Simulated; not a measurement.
# BKS2, ωPBEh: a self-consistent calculation at fixed positions

Program: an electronic-structure code (development build), plane waves with its own PAW datasets. The cell is a known structure type with other elements put in, at an estimated volume. It was generated, and needn't be a real material.

## Input

Lengths are in Å, energies in eV and positions fractional. Keys for the starting density, mixing and convergence are left out.

```yaml
crystal:
  lattice:
    - [3.679257, 0.0, 0.0]
    - [-1.839628, 3.186336, 0.0]
    - [-1.839628, 1.062112, 6.921941]
  atoms:
    - { symbol: B, position: [0.5, 0.5, 0.5] }
    - { symbol: K, position: [0.0, 0.0, 0.0] }
    - { symbol: S, position: [0.2309, 0.7691, 0.6927] }
    - { symbol: S, position: [0.7691, 0.2309, 0.3073] }
kpoints:
  mp_grid: { grid: [3, 3, 2], shift: [0, 0, 0] }
magnetization:
  spin_polarized: false
scf:
  occupations: { method: gaussian, width: 0.1985 }
hamiltonian:
  pseudopotentials: { kind: paw }
  xc: wpbeh
basis:
  ecutwfc: 420
```

## Result

The hybrid ran on the mesh above. Its free energy and density were then corrected to a 6×6×3 mesh, by adding the change that a PBE run showed between the two meshes.

- Free energy: -3500.4400 eV per cell, -875.1100 eV per atom (its zero depends on the PAW datasets)
- Valence electrons: 24
- k-points at the start of the run: 8
- Spin: not polarised

Electrons near each atom are the smooth valence density's integral over a sphere (radii in Å: B 1.15, K 1.40, S 1.32). The spheres may overlap, only waves up to 11 Å⁻¹ are summed, and the values aren't ionic charges.

| Atom | Electrons |
|---|---|
| B 1 | 1.91 |
| K 2 | 7.92 |
| S 3 | 5.16 |
| S 4 | 5.16 |

Long-wave Fourier components of the smooth valence density, as the integral over the cell of the density times exp(-iG·r), in electrons:

| h k l | d, Å | Re | Im |
|---|---|---|---|
| 0 0 1 | 6.922 | 1.64 | 0.00 |
| 0 0 2 | 3.461 | 2.10 | 0.00 |
| 1 0 0 | 3.150 | 4.74 | 0.00 |
| 1 -1 -1 | 3.150 | 4.74 | 0.00 |
| 0 1 0 | 3.150 | 4.74 | 0.00 |
| 1 0 -1 | 3.046 | 1.00 | 0.00 |
| 0 1 1 | 3.046 | 1.00 | 0.00 |
| 1 -1 0 | 3.046 | 1.00 | 0.00 |
| 1 0 1 | 2.716 | 9.31 | 0.00 |
| 1 -1 -2 | 2.716 | 9.31 | 0.00 |
| 0 1 -1 | 2.716 | 9.31 | 0.00 |
| 1 0 -2 | 2.528 | 5.50 | 0.00 |
| 1 -1 1 | 2.528 | 5.50 | 0.00 |
| 0 1 2 | 2.528 | 5.50 | 0.00 |

This state isn't known to be the ground state.
